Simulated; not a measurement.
# NdO6SbBa2, r2SCAN: a self-consistent calculation at fixed positions

Program: an electronic-structure code (development build), plane waves with its own PAW datasets. The cell is a known structure type with other elements put in, at an estimated volume. It was generated, and needn't be a real material.

## Input

Lengths are in Å, energies in eV and positions fractional. Keys for the starting density, mixing and convergence are left out.

```yaml
crystal:
  lattice:
    - [0.0, 4.18002406, 4.18002406]
    - [4.18002406, 0.0, 4.18002406]
    - [4.18002406, 4.18002406, 0.0]
  atoms:
    - { symbol: Nd, position: [0.5, 0.5, 0.5] }
    - { symbol: O, position: [0.765, 0.235, 0.235] }
    - { symbol: O, position: [0.235, 0.765, 0.235] }
    - { symbol: O, position: [0.235, 0.765, 0.765] }
    - { symbol: O, position: [0.765, 0.235, 0.765] }
    - { symbol: O, position: [0.235, 0.235, 0.765] }
    - { symbol: O, position: [0.765, 0.765, 0.235] }
    - { symbol: Sb, position: [0.0, 0.0, 0.0] }
    - { symbol: Ba, position: [0.25, 0.25, 0.25] }
    - { symbol: Ba, position: [0.75, 0.75, 0.75] }
kpoints:
  mp_grid: { grid: [4, 4, 4], shift: [0.0, 0.0, 0.0] }
magnetization:
  spin_polarized: false
scf:
  occupations: { method: fermi_dirac, width: 0.0551 }
  lower_state_search: standard
hamiltonian:
  pseudopotentials: { kind: paw }
  xc: r2scan
basis:
  ecutwfc: 500
```

## Result

- Free energy: -29194.5540 eV per cell, -2919.4554 eV per atom (its zero depends on the PAW datasets)
- Energy extrapolated to zero smearing: -29194.5097 eV per cell
- Valence electrons: 85
- k-points at the start of the run: 8
- Spin: not polarised

Electrons near each atom are the smooth valence density's integral over a sphere (radii in Å: Nd 1.40, O 0.95, Sb 1.40, Ba 1.40). The spheres may overlap, only waves up to 11 Å⁻¹ are summed, and the values aren't ionic charges.

| Atom | Electrons |
|---|---|
| Nd 1 | 11.94 |
| O 2 | 5.79 |
| O 3 | 5.79 |
| O 4 | 5.79 |
| O 5 | 5.79 |
| O 6 | 5.79 |
| O 7 | 5.79 |
| Sb 8 | 14.16 |
| Ba 9 | 7.36 |
| Ba 10 | 7.36 |

Long-wave Fourier components of the smooth valence density, as its integral over the cell times exp(-iG·r), in electrons:

| h k l | d, Å | Re | Im |
|---|---|---|---|
| 0 0 1 | 4.827 | 4.64 | 0.00 |
| 0 1 0 | 4.827 | 4.64 | 0.00 |
| 1 0 0 | 4.827 | 4.64 | 0.00 |
| 1 1 1 | 4.827 | 4.64 | 0.00 |
| 0 1 1 | 4.180 | 19.8 | 0.00 |
| 1 0 1 | 4.180 | 19.8 | 0.00 |
| 1 1 0 | 4.180 | 19.8 | 0.00 |
| 1 2 1 | 2.956 | 13.0 | 0.00 |
| 2 1 1 | 2.956 | 13.0 | 0.00 |
| 0 1 -1 | 2.956 | 13.0 | 0.00 |
| 1 0 -1 | 2.956 | 13.0 | 0.00 |
| 1 1 2 | 2.956 | 13.0 | 0.00 |
| 1 -1 0 | 2.956 | 13.0 | 0.00 |
| 0 1 2 | 2.521 | 1.68 | 0.00 |

This state isn't known to be the ground state.
